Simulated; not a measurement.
# EuAg4In8, PBE: a self-consistent calculation at fixed positions

Program: an electronic-structure code (development build), plane waves with its own PAW datasets. The cell is disordered. It was generated, and needn't be a real material.

## Input

Lengths are in Å, energies in eV and positions fractional. Keys for the starting density, mixing and convergence are left out.

```yaml
crystal:
  lattice:
    - [7.618271, 1.214379, -1.206428]
    - [-1.235426, 6.52339, -0.863091]
    - [0.739589, -0.13822, 5.786269]
  atoms:
    - { symbol: Eu, position: [0.986946, 0.686739, 0.718335] }
    - { symbol: Ag, position: [0.855236, 0.197584, 0.937946] }
    - { symbol: Ag, position: [0.357299, 0.08455, 0.062724] }
    - { symbol: Ag, position: [0.612844, 0.312811, 0.346111] }
    - { symbol: Ag, position: [0.15745, 0.428881, 0.063831] }
    - { symbol: In, position: [0.444861, 0.657986, 0.250717] }
    - { symbol: In, position: [0.826322, 0.007366, 0.445606] }
    - { symbol: In, position: [0.658935, 0.864659, 0.995792] }
    - { symbol: In, position: [0.838504, 0.588564, 0.203417] }
    - { symbol: In, position: [0.125086, 0.843682, 0.24699] }
    - { symbol: In, position: [0.5063, 0.494839, 0.786561] }
    - { symbol: In, position: [0.147621, 0.117137, 0.667988] }
    - { symbol: In, position: [0.486667, 0.982583, 0.614641] }
kpoints:
  mp_grid: { grid: [3, 3, 3], shift: [0.0, 0.5, 0.5] }
magnetization:
  spin_polarized: false
scf:
  occupations: { method: cold, width: 0.1159 }
  lower_state_search: "off"
hamiltonian:
  pseudopotentials: { kind: paw }
  xc: pbe
basis:
  ecutwfc: 420
```

## Result

- Free energy: -83901.6112 eV per cell, -6453.9701 eV per atom (its zero depends on the PAW datasets)
- Energy extrapolated to zero smearing: -83901.6094 eV per cell
- Valence electrons: 197
- k-points at the start of the run: 14
- Spin: not polarised

Electrons near each atom are the smooth valence density's integral over a sphere (radii in Å: Eu 1.40, Ag 1.40, In 1.40). The spheres may overlap, only waves up to 11 Å⁻¹ are summed, and the values aren't ionic charges.

| Atom | Electrons |
|---|---|
| Eu 1 | 14.79 |
| Ag 2 | 18.07 |
| Ag 3 | 18.12 |
| Ag 4 | 18.10 |
| Ag 5 | 18.13 |
| In 6 | 11.65 |
| In 7 | 11.64 |
| In 8 | 11.73 |
| In 9 | 11.69 |
| In 10 | 11.68 |
| In 11 | 11.45 |
| In 12 | 11.60 |
| In 13 | 11.57 |

Long-wave Fourier components of the smooth valence density, as its integral over the cell times exp(-iG·r), in electrons:

| h k l | d, Å | Re | Im |
|---|---|---|---|
| 1 0 0 | 7.803 | -2.61 | 6.24 |
| 0 1 0 | 6.592 | 10.3 | -8.79 |
| 0 0 1 | 5.742 | 27.1 | -15.1 |
| 1 -1 0 | 5.072 | -4.68 | -8.14 |
| 1 1 0 | 5.000 | -2.06 | 5.67 |
| 0 1 -1 | 4.761 | -13.5 | -20.3 |
| 1 0 -1 | 4.705 | 6.03 | -22.1 |
| 1 0 1 | 4.549 | 6.67 | -0.07 |
| 1 1 -1 | 4.099 | -27.0 | -0.92 |
| 1 -1 1 | 4.031 | -14.3 | 28.6 |
| 0 1 1 | 3.998 | -6.27 | 0.91 |
| 2 0 0 | 3.901 | 10.6 | -1.33 |
| 1 -1 -1 | 3.607 | 4.75 | 11.9 |
| 1 1 1 | 3.511 | -20.7 | -16.9 |

This state isn't known to be the ground state.
